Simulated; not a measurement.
# Cs2CdCl4, BLYP: a self-consistent calculation at fixed positions

Program: an electronic-structure code (development build), plane waves with its own PAW datasets. The cell is strained, with displaced atoms. It was generated, and needn't be a real material.

## Input

Lengths are in Å, energies in eV and positions fractional. Keys for the starting density, mixing and convergence are left out.

```yaml
crystal:
  lattice:
    - [0.096844, 5.226472, -0.022439]
    - [5.383839, 0.096844, -0.032455]
    - [2.792418, 2.697662, -8.199521]
  atoms:
    - { symbol: Cs, position: [0.344196, 0.357802, 0.243389] }
    - { symbol: Cs, position: [0.649041, 0.670295, 0.718766] }
    - { symbol: Cd, position: [0.996149, 0.977453, 0.016456] }
    - { symbol: Cl, position: [0.191964, 0.122332, 0.711991] }
    - { symbol: Cl, position: [0.851562, 0.827553, 0.329084] }
    - { symbol: Cl, position: [0.561211, 0.028062, 0.973786] }
    - { symbol: Cl, position: [0.983407, 0.491215, 0.987283] }
kpoints:
  mp_grid: { grid: [4, 4, 3], shift: [0.0, 0.0, 0.5] }
magnetization:
  spin_polarized: false
scf:
  occupations: { method: fermi_dirac }
  lower_state_search: "off"
hamiltonian:
  pseudopotentials: { kind: paw }
  xc: blyp
basis:
  ecutwfc: 420
```

## Result

- Free energy: -23998.1486 eV per cell, -3428.3069 eV per atom (its zero depends on the PAW datasets)
- Energy extrapolated to zero smearing: -23998.1486 eV per cell
- Valence electrons: 66
- k-points at the start of the run: 26
- Spin: not polarised

Electrons near each atom are the smooth valence density's integral over a sphere (radii in Å: Cs 1.40, Cd 1.40, Cl 1.28). The spheres may overlap, only waves up to 11 Å⁻¹ are summed, and the values aren't ionic charges.

| Atom | Electrons |
|---|---|
| Cs 1 | 6.69 |
| Cs 2 | 6.70 |
| Cd 3 | 18.69 |
| Cl 4 | 6.23 |
| Cl 5 | 6.21 |
| Cl 6 | 6.29 |
| Cl 7 | 6.26 |

Long-wave Fourier components of the smooth valence density, as its integral over the cell times exp(-iG·r), in electrons:

| h k l | d, Å | Re | Im |
|---|---|---|---|
| 0 0 1 | 8.171 | 25.6 | 0.18 |
| 0 1 1 | 5.130 | 13.7 | -0.29 |
| 0 1 0 | 5.093 | 16.9 | 2.74 |
| 1 0 1 | 4.988 | 15.0 | -2.24 |
| 1 0 0 | 4.964 | 15.9 | 2.21 |
| 0 0 2 | 4.086 | 8.51 | -1.28 |
| 0 1 2 | 3.852 | 12.1 | 0.52 |
| 1 1 1 | 3.818 | 24.2 | 1.08 |
| 0 1 -1 | 3.805 | 13.4 | -1.84 |
| 1 0 2 | 3.786 | 12.6 | 3.64 |
| 1 0 -1 | 3.755 | 14.0 | 3.83 |
| 1 -1 0 | 3.682 | 23.0 | -2.73 |
| 1 1 2 | 3.479 | 5.45 | -0.02 |
| 1 1 0 | 3.440 | 0.34 | 4.07 |

This state isn't known to be the ground state.
